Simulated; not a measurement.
# C4Mo8, PBE: a self-consistent calculation at fixed positions

Program: an electronic-structure code (development build), plane waves with its own PAW datasets. The cell is strained, with displaced atoms. It was generated, and needn't be a real material.

## Input

Lengths are in Å, energies in eV and positions fractional. Keys for the starting density, mixing and convergence are left out.

```yaml
crystal:
  lattice:
    - [4.80069, 0.055247, -0.008985]
    - [0.070298, 6.212512, 0.078105]
    - [-0.009887, 0.06754, 5.418331]
  atoms:
    - { symbol: C, position: [0.011038, 0.382878, 0.250404] }
    - { symbol: C, position: [0.490288, 0.124827, 0.744118] }
    - { symbol: C, position: [0.991311, 0.635095, 0.745685] }
    - { symbol: C, position: [0.489535, 0.874437, 0.23798] }
    - { symbol: Mo, position: [0.251933, 0.116487, 0.083634] }
    - { symbol: Mo, position: [0.257028, 0.376165, 0.589781] }
    - { symbol: Mo, position: [0.737282, 0.379761, 0.911569] }
    - { symbol: Mo, position: [0.747404, 0.129427, 0.42697] }
    - { symbol: Mo, position: [0.766491, 0.874871, 0.918735] }
    - { symbol: Mo, position: [0.747152, 0.630878, 0.412369] }
    - { symbol: Mo, position: [0.243457, 0.63317, 0.085494] }
    - { symbol: Mo, position: [0.245377, 0.882168, 0.584803] }
kpoints:
  mp_grid: { grid: [4, 3, 4], shift: [0.0, 0.0, 0.0] }
magnetization:
  spin_polarized: false
scf:
  occupations: { method: fermi_dirac }
  lower_state_search: "off"
hamiltonian:
  pseudopotentials: { kind: paw }
  xc: pbe
basis:
  ecutwfc: 420
```

## Result

- Free energy: -40652.5316 eV per cell, -3387.7110 eV per atom (its zero depends on the PAW datasets)
- Energy extrapolated to zero smearing: -40652.3997 eV per cell
- Valence electrons: 128
- k-points at the start of the run: 26
- Spin: not polarised

Electrons near each atom are the smooth valence density's integral over a sphere (radii in Å: C 1.06, Mo 1.40). The spheres may overlap, only waves up to 11 Å⁻¹ are summed, and the values aren't ionic charges.

| Atom | Electrons |
|---|---|
| C 1 | 3.98 |
| C 2 | 4.11 |
| C 3 | 4.07 |
| C 4 | 4.10 |
| Mo 5 | 12.83 |
| Mo 6 | 12.80 |
| Mo 7 | 12.66 |
| Mo 8 | 12.69 |
| Mo 9 | 12.81 |
| Mo 10 | 12.78 |
| Mo 11 | 12.82 |
| Mo 12 | 12.77 |

Long-wave Fourier components of the smooth valence density, as its integral over the cell times exp(-iG·r), in electrons:

| h k l | d, Å | Re | Im |
|---|---|---|---|
| 0 1 0 | 6.210 | 1.06 | 1.20 |
| 0 0 1 | 5.417 | -0.08 | 0.92 |
| 1 0 0 | 4.800 | 0.04 | -0.54 |
| 0 1 1 | 4.134 | 1.64 | 1.57 |
| 0 1 -1 | 4.032 | -1.41 | 1.49 |
| 1 1 0 | 3.840 | -6.56 | 0.97 |
| 1 -1 0 | 3.756 | -6.35 | -3.59 |
| 1 0 -1 | 3.600 | 1.15 | -0.51 |
| 1 0 1 | 3.585 | 0.12 | -0.48 |
| 1 1 1 | 3.151 | -7.25 | 0.89 |
| 1 1 -1 | 3.115 | 7.89 | -0.90 |
| 1 -1 -1 | 3.114 | -6.99 | -2.45 |
| 0 2 0 | 3.105 | 0.24 | 0.09 |
| 1 -1 1 | 3.061 | 7.17 | 0.12 |

This state isn't known to be the ground state.
